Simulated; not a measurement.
# F6TlCs3, PBE with spin-orbit coupling: a self-consistent calculation at fixed positions

Program: an electronic-structure code (development build), plane waves with its own PAW datasets. The cell is strained, with displaced atoms. It was generated, and needn't be a real material.

## Input

Lengths are in Å, energies in eV and positions fractional. Keys for the starting density, mixing and convergence are left out.

```yaml
crystal:
  lattice:
    - [0.066144, 6.755801, 0.042947]
    - [6.863583, 0.066144, -0.063561]
    - [3.509984, 3.380486, -4.91676]
  atoms:
    - { symbol: F, position: [0.998654, 0.29604, 0.976974] }
    - { symbol: F, position: [0.29709, 0.992687, 0.994583] }
    - { symbol: F, position: [0.987309, 0.712693, 0.011102] }
    - { symbol: F, position: [0.71741, 0.982861, 0.010541] }
    - { symbol: Tl, position: [0.00818, 0.012578, 0.963219] }
    - { symbol: F, position: [0.212644, 0.198005, 0.576042] }
    - { symbol: F, position: [0.791231, 0.78092, 0.425474] }
    - { symbol: Cs, position: [0.492038, 0.483959, 0.003904] }
    - { symbol: Cs, position: [0.757503, 0.260318, 0.508597] }
    - { symbol: Cs, position: [0.258636, 0.732442, 0.511886] }
kpoints:
  mp_grid: { grid: [3, 3, 4], shift: [0.0, 0.5, 0.5] }
magnetization:
  noncollinear: true
  spin_orbit: true
scf:
  occupations: { method: fermi_dirac }
hamiltonian:
  pseudopotentials: { kind: paw_fr }
  xc: pbe
basis:
  ecutwfc: 420
```

## Result

- Free energy: -33358.7348 eV per cell, -3335.8735 eV per atom (its zero depends on the PAW datasets)
- Energy extrapolated to zero smearing: -33358.7348 eV per cell
- Valence electrons: 82
- k-points at the start of the run: 18
- Spin: spinor wavefunctions, with every site's spin moment under 0.01 μB

Electrons near each atom are the smooth valence density's integral over a sphere (radii in Å: F 0.96, Tl 1.40, Cs 1.40). The spheres may overlap, only waves up to 11 Å⁻¹ are summed, and the values aren't ionic charges.

| Atom | Electrons |
|---|---|
| F 1 | 6.75 |
| F 2 | 6.72 |
| F 3 | 6.79 |
| F 4 | 6.84 |
| Tl 5 | 12.44 |
| F 6 | 6.79 |
| F 7 | 6.68 |
| Cs 8 | 6.69 |
| Cs 9 | 6.71 |
| Cs 10 | 6.71 |

Long-wave Fourier components of the smooth valence density, as its integral over the cell times exp(-iG·r), in electrons:

| h k l | d, Å | Re | Im |
|---|---|---|---|
| 0 1 1 | 5.673 | 19.1 | 1.92 |
| 1 0 0 | 5.597 | 17.4 | -0.11 |
| 0 1 0 | 5.574 | 16.3 | -0.03 |
| 1 0 1 | 5.530 | 17.7 | 2.73 |
| 0 0 1 | 4.905 | 18.2 | 3.10 |
| 1 1 1 | 4.862 | 11.6 | 3.15 |
| 1 -1 0 | 4.767 | 11.3 | -0.12 |
| 1 1 2 | 3.460 | 4.95 | 1.10 |
| 1 -1 -1 | 3.457 | 3.98 | -0.68 |
| 1 1 0 | 3.446 | 2.01 | -1.39 |
| 0 2 1 | 3.431 | 31.8 | 4.40 |
| 1 -1 1 | 3.382 | 2.28 | 1.34 |
| 2 0 1 | 3.377 | 31.7 | 2.27 |
| 0 1 2 | 2.974 | 6.49 | 2.55 |

This state isn't known to be the ground state.
